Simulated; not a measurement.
# La2Co2O3Se2, a composed functional: a self-consistent calculation at fixed positions

Program: an electronic-structure code (development build), plane waves with its own PAW datasets. The cell is strained, with displaced atoms. It was generated, and needn't be a real material.

## Input

Lengths are in Å, energies in eV and positions fractional. Keys for the starting density, mixing and convergence are left out.

```yaml
crystal:
  lattice:
    - [-0.024092, 4.093227, 0.039372]
    - [4.113663, -0.024092, -0.028394]
    - [2.109056, 1.945448, -9.264562]
  atoms:
    - { symbol: La, position: [0.664881, 0.684948, 0.638615] }
    - { symbol: La, position: [0.302386, 0.310388, 0.369246] }
    - { symbol: Co, position: [0.994564, 0.483077, 0.003765] }
    - { symbol: Co, position: [0.515933, 0.005512, 0.999004] }
    - { symbol: O, position: [0.271232, 0.752344, 0.496771] }
    - { symbol: O, position: [0.727913, 0.24527, 0.505683] }
    - { symbol: O, position: [0.507914, 0.481376, 0.011668] }
    - { symbol: Se, position: [0.089834, 0.080954, 0.809718] }
    - { symbol: Se, position: [0.891153, 0.906091, 0.18823] }
kpoints:
  mp_grid: { grid: [5, 5, 2], shift: [0.0, 0.5, 0.0] }
magnetization:
  spin_polarized: false
scf:
  occupations: { method: gaussian, width: 0.0513 }
  lower_state_search: "off"
hamiltonian:
  pseudopotentials: { kind: paw }
  xc:
    exchange: { pbe: { weight: 1.0, kappa: 0.469, mu: 0.2683 } }
    correlation: { pbe: { weight: 1.0, beta: 0.0319 } }
basis:
  ecutwfc: 420
```

## Result

- Free energy: -35602.4026 eV per cell, -3955.8225 eV per atom (its zero depends on the PAW datasets)
- Energy extrapolated to zero smearing: -35602.3968 eV per cell
- Valence electrons: 106
- k-points at the start of the run: 26
- Spin: not polarised

Electrons near each atom are the smooth valence density's integral over a sphere (radii in Å: La 1.40, Co 1.39, O 0.95, Se 1.40). The spheres may overlap, only waves up to 11 Å⁻¹ are summed, and the values aren't ionic charges.

| Atom | Electrons |
|---|---|
| La 1 | 8.24 |
| La 2 | 8.23 |
| Co 3 | 16.49 |
| Co 4 | 16.49 |
| O 5 | 5.71 |
| O 6 | 5.70 |
| O 7 | 5.59 |
| Se 8 | 15.06 |
| Se 9 | 15.06 |

Long-wave Fourier components of the smooth valence density, as its integral over the cell times exp(-iG·r), in electrons:

| h k l | d, Å | Re | Im |
|---|---|---|---|
| 0 0 1 | 9.268 | 25.4 | -0.23 |
| 0 0 2 | 4.634 | 24.6 | -1.64 |
| 0 1 1 | 4.027 | 10.2 | -0.77 |
| 1 0 0 | 4.012 | 9.19 | 2.87 |
| 0 1 0 | 4.004 | 12.4 | -1.78 |
| 1 0 1 | 3.980 | 12.8 | 3.15 |
| 0 1 2 | 3.446 | -1.60 | -1.59 |
| 1 0 -1 | 3.442 | 0.62 | 2.99 |
| 0 1 -1 | 3.402 | 0.21 | -2.96 |
| 1 0 2 | 3.382 | -0.47 | 2.12 |
| 0 0 3 | 3.089 | 7.20 | -2.36 |
| 1 -1 0 | 2.918 | -0.39 | 2.13 |
| 1 1 1 | 2.885 | -0.38 | 3.07 |
| 1 -1 -1 | 2.802 | -9.64 | 0.66 |

This state isn't known to be the ground state.
